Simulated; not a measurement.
# Ta2Tm2, PBE: a self-consistent calculation at fixed positions

Program: an electronic-structure code (development build), plane waves with its own PAW datasets. The cell is a known structure type with other elements put in, at an estimated volume. It was generated, and needn't be a real material.

## Input

Lengths are in Å, energies in eV and positions fractional. Keys for the starting density, mixing and convergence are left out.

```yaml
crystal:
  lattice:
    - [2.83192695, 2.83192695, 5.66385389]
    - [5.66385389, 2.83192695, 2.83192695]
    - [2.83192695, 5.66385389, 2.83192695]
  atoms:
    - { symbol: Ta, position: [0.25, 0.25, 0.25] }
    - { symbol: Ta, position: [0.75, 0.75, 0.75] }
    - { symbol: Tm, position: [0.0, 0.0, 0.0] }
    - { symbol: Tm, position: [0.5, 0.5, 0.5] }
kpoints:
  mp_grid: { grid: [5, 5, 5], shift: [0.0, 0.0, 0.0] }
magnetization:
  spin_polarized: true
scf:
  occupations: { method: fermi_dirac }
hamiltonian:
  pseudopotentials: { kind: paw }
  xc: pbe
basis:
  ecutwfc: 420
```

## Result

- Free energy: -45681.4430 eV per cell, -11420.3607 eV per atom (its zero depends on the PAW datasets)
- Energy extrapolated to zero smearing: -45681.2192 eV per cell
- Valence electrons: 72
- k-points at the start of the run: 63 (the crystal's symmetry wasn't imposed)
- Spin: collinear
- Total spin moment of the cell: about 0.0 μB

Electrons near each atom are the smooth valence density's integral over a sphere (radii in Å: Ta 1.40, Tm 1.40). The spheres may overlap, only waves up to 11 Å⁻¹ are summed, and the values aren't ionic charges. The spin moments are the program's own, from other spheres that don't overlap.

| Atom | Electrons | Spin moment, μB |
|---|---|---|
| Ta 1 | 11.22 | 0.00 |
| Ta 2 | 11.22 | 0.00 |
| Tm 3 | 21.17 | -1.25 |
| Tm 4 | 21.17 | 1.25 |

Long-wave Fourier components of the smooth valence density, as its integral over the cell times exp(-iG·r), in electrons:

| h k l | d, Å | Re | Im |
|---|---|---|---|
| 2 2 2 | 3.270 | 18.6 | 0.00 |
| 0 1 1 | 3.270 | 18.7 | 0.00 |
| 1 0 1 | 3.270 | 18.7 | 0.00 |
| 1 1 0 | 3.270 | 18.7 | 0.00 |
| 1 1 2 | 2.832 | 42.4 | 0.00 |
| 1 2 1 | 2.832 | 42.4 | 0.00 |
| 2 1 1 | 2.832 | 42.4 | 0.00 |
| 2 3 3 | 2.002 | 30.1 | 0.00 |
| 3 3 2 | 2.002 | 30.1 | 0.00 |
| 3 2 3 | 2.002 | 30.1 | 0.00 |
| 0 1 -1 | 2.002 | 30.1 | 0.00 |
| 1 0 -1 | 2.002 | 30.1 | 0.00 |
| 1 -1 0 | 2.002 | 30.1 | 0.00 |
| 3 4 3 | 1.708 | 14.5 | 0.00 |

This state isn't known to be the ground state. An open f shell has many self-consistent states, and a run often ends in a higher one.
